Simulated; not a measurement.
# FeO3Sr, PBE +U: a self-consistent calculation at fixed positions

Program: an electronic-structure code (development build), plane waves with its own PAW datasets. The cell is a known structure type with other elements put in, at an estimated volume. It was generated, and needn't be a real material.

## Input

Lengths are in Å, energies in eV and positions fractional. Keys for the starting density, mixing and convergence are left out.

```yaml
crystal:
  lattice:
    - [3.90697297, 0.0, 0.0]
    - [0.0, 3.90697297, 0.0]
    - [0.0, 0.0, 3.90697297]
  symmetry: { detect: false, time_reversal: true }
  atoms:
    - { symbol: Fe, position: [0.0, 0.0, 0.0], spin: 4.0 }
    - { symbol: O, position: [0.5, 0.0, 0.0] }
    - { symbol: O, position: [0.0, 0.5, 0.0] }
    - { symbol: O, position: [0.0, 0.0, 0.5] }
    - { symbol: Sr, position: [0.5, 0.5, 0.5] }
kpoints:
  mp_grid: { grid: [5, 5, 5], shift: [0.0, 0.0, 0.0] }
magnetization:
  spin_polarized: true
scf:
  occupations: { method: gaussian, width: 0.0719 }
hamiltonian:
  pseudopotentials: { kind: paw }
  xc: pbe
  hubbard:
    projectors: all-electron-ortho-atomic
    sites: [{ species: Fe, l: d, u_eff: 4.52 }]
basis:
  ecutwfc: 420
```

## Result

- Free energy: -9726.7114 eV per cell, -1945.3423 eV per atom (its zero depends on the PAW datasets)
- Energy extrapolated to zero smearing: -9726.7073 eV per cell
- Valence electrons: 44
- k-points at the start of the run: 63
- Spin: collinear
- Total spin moment of the cell: about 4.1 μB

Electrons near each atom are the smooth valence density's integral over a sphere (radii in Å: Fe 1.40, O 0.95, Sr 1.40). The spheres may overlap, only waves up to 11 Å⁻¹ are summed, and the values aren't ionic charges. The spin moments are the program's own, from other spheres that don't overlap.

| Atom | Electrons | Spin moment, μB |
|---|---|---|
| Fe 1 | 16.25 | 3.56 |
| O 2 | 5.66 | 0.06 |
| O 3 | 5.66 | 0.06 |
| O 4 | 5.66 | 0.06 |
| Sr 5 | 8.05 | 0.01 |

Eigenvalues of the Hubbard occupation matrices (spin up; spin down):

- Fe 1 3d: 0.90 0.90 1.00 1.00 1.00; 0.16 0.16 0.16 0.28 0.28

Long-wave Fourier components of the smooth valence density, as its integral over the cell times exp(-iG·r), in electrons:

| h k l | d, Å | Re | Im |
|---|---|---|---|
| 0 0 1 | 3.907 | 11.6 | 0.00 |
| 0 1 0 | 3.907 | 11.6 | 0.00 |
| 1 0 0 | 3.907 | 11.6 | 0.00 |
| 0 1 1 | 2.763 | 10.5 | 0.00 |
| 0 1 -1 | 2.763 | 10.5 | 0.00 |
| 1 0 1 | 2.763 | 10.5 | 0.00 |
| 1 0 -1 | 2.763 | 10.5 | 0.00 |
| 1 1 0 | 2.763 | 10.5 | 0.00 |
| 1 -1 0 | 2.763 | 10.5 | 0.00 |
| 1 1 1 | 2.256 | -4.34 | 0.00 |
| 1 1 -1 | 2.256 | -4.34 | 0.00 |
| 1 -1 1 | 2.256 | -4.34 | 0.00 |
| 1 -1 -1 | 2.256 | -4.34 | 0.00 |
| 0 0 2 | 1.954 | 19.0 | 0.00 |

This state isn't known to be the ground state.
